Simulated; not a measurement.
# Pb7Ti7Nb2Ir2, r2SCAN: a self-consistent calculation at fixed positions

Program: an electronic-structure code (development build), plane waves with its own PAW datasets. The cell is a stack of two films. It was generated, and needn't be a real material.

## Input

Lengths are in Å, energies in eV and positions fractional. Keys for the starting density, mixing and convergence are left out.

```yaml
crystal:
  lattice:
    - [3.727171, 0.036755, 0.003955]
    - [0.036755, 3.7132, -0.033337]
    - [0.02875, -0.242353, 27.234888]
  atoms:
    - { symbol: Pb, position: [0.068932, 0.572047, 0.030503] }
    - { symbol: Pb, position: [0.071635, 0.566312, 0.148383] }
    - { symbol: Pb, position: [0.08572, 0.556416, 0.262836] }
    - { symbol: Pb, position: [0.0695, 0.569669, 0.380237] }
    - { symbol: Pb, position: [0.077071, 0.572475, 0.49434] }
    - { symbol: Pb, position: [0.061324, 0.577463, 0.615367] }
    - { symbol: Pb, position: [0.088865, 0.555136, 0.732545] }
    - { symbol: Ti, position: [0.578725, 0.087533, 0.085704], spin: 1.0 }
    - { symbol: Ti, position: [0.578862, 0.061342, 0.203188], spin: 1.0 }
    - { symbol: Ti, position: [0.572272, 0.063824, 0.321014], spin: 1.0 }
    - { symbol: Ti, position: [0.574751, 0.062205, 0.439911], spin: 1.0 }
    - { symbol: Ti, position: [0.576178, 0.089024, 0.554142], spin: 1.0 }
    - { symbol: Ti, position: [0.567865, 0.05815, 0.672581], spin: 1.0 }
    - { symbol: Ti, position: [0.585429, 0.066805, 0.785557], spin: 1.0 }
    - { symbol: Nb, position: [0.888519, 0.29501, 0.866617], spin: 1.0 }
    - { symbol: Nb, position: [0.366462, 0.797227, 0.869951], spin: 1.0 }
    - { symbol: Ir, position: [0.380181, 0.283324, 0.942243], spin: 1.0 }
    - { symbol: Ir, position: [0.892063, 0.797091, 0.945446], spin: 1.0 }
kpoints:
  mp_grid: { grid: [5, 5, 1], shift: [0.0, 0.5, 0.0] }
magnetization:
  spin_polarized: true
scf:
  occupations: { method: fermi_dirac }
hamiltonian:
  pseudopotentials: { kind: paw }
  xc: r2scan
basis:
  ecutwfc: 500
```

## Result

- Free energy: -133997.7031 eV per cell, -7444.3168 eV per atom (its zero depends on the PAW datasets)
- Energy extrapolated to zero smearing: -133997.4468 eV per cell
- Valence electrons: 242
- k-points at the start of the run: 13
- Spin: collinear

Electrons near each atom are the smooth valence density's integral over a sphere (radii in Å: Pb 1.40, Ti 1.40, Nb 1.40, Ir 1.40). The spheres may overlap, only waves up to 11 Å⁻¹ are summed, and the values aren't ionic charges. The spin moments are the program's own, from other spheres that don't overlap.

| Atom | Electrons | Spin moment, μB |
|---|---|---|
| Pb 1 | 12.25 | -0.01 |
| Pb 2 | 12.22 | -0.01 |
| Pb 3 | 12.22 | 0.00 |
| Pb 4 | 12.21 | -0.01 |
| Pb 5 | 12.23 | -0.01 |
| Pb 6 | 12.21 | 0.00 |
| Pb 7 | 12.21 | 0.02 |
| Ti 8 | 10.62 | 1.15 |
| Ti 9 | 10.66 | -1.05 |
| Ti 10 | 10.64 | 1.27 |
| Ti 11 | 10.67 | -0.89 |
| Ti 12 | 10.62 | 1.29 |
| Ti 13 | 10.65 | -1.17 |
| Ti 14 | 10.83 | 0.69 |
| Nb 15 | 11.75 | 0.06 |
| Nb 16 | 11.80 | 0.06 |
| Ir 17 | 16.25 | 0.02 |
| Ir 18 | 16.29 | 0.02 |

Long-wave Fourier components of the smooth valence density, as its integral over the cell times exp(-iG·r), in electrons:

| h k l | d, Å | Re | Im |
|---|---|---|---|
| 0 0 1 | 27.232 | 17.3 | 9.52 |
| 0 0 2 | 13.616 | 10.1 | 17.2 |
| 0 0 3 | 9.077 | 0.58 | 18.6 |
| 0 0 4 | 6.808 | -6.47 | 18.6 |
| 0 0 5 | 5.446 | -13.3 | 9.13 |
| 0 0 6 | 4.539 | -12.1 | 3.36 |
| 0 0 7 | 3.890 | -10.0 | -3.80 |
| 1 0 0 | 3.727 | 5.77 | -3.06 |
| 0 1 0 | 3.712 | -3.57 | 0.69 |
| 1 0 1 | 3.693 | 1.64 | -5.42 |
| 1 0 -1 | 3.691 | 4.31 | 2.02 |
| 0 1 -1 | 3.687 | -3.21 | -4.97 |
| 0 1 1 | 3.669 | 1.28 | 4.99 |
| 0 1 -2 | 3.598 | -6.25 | -1.12 |

This state isn't known to be the ground state.
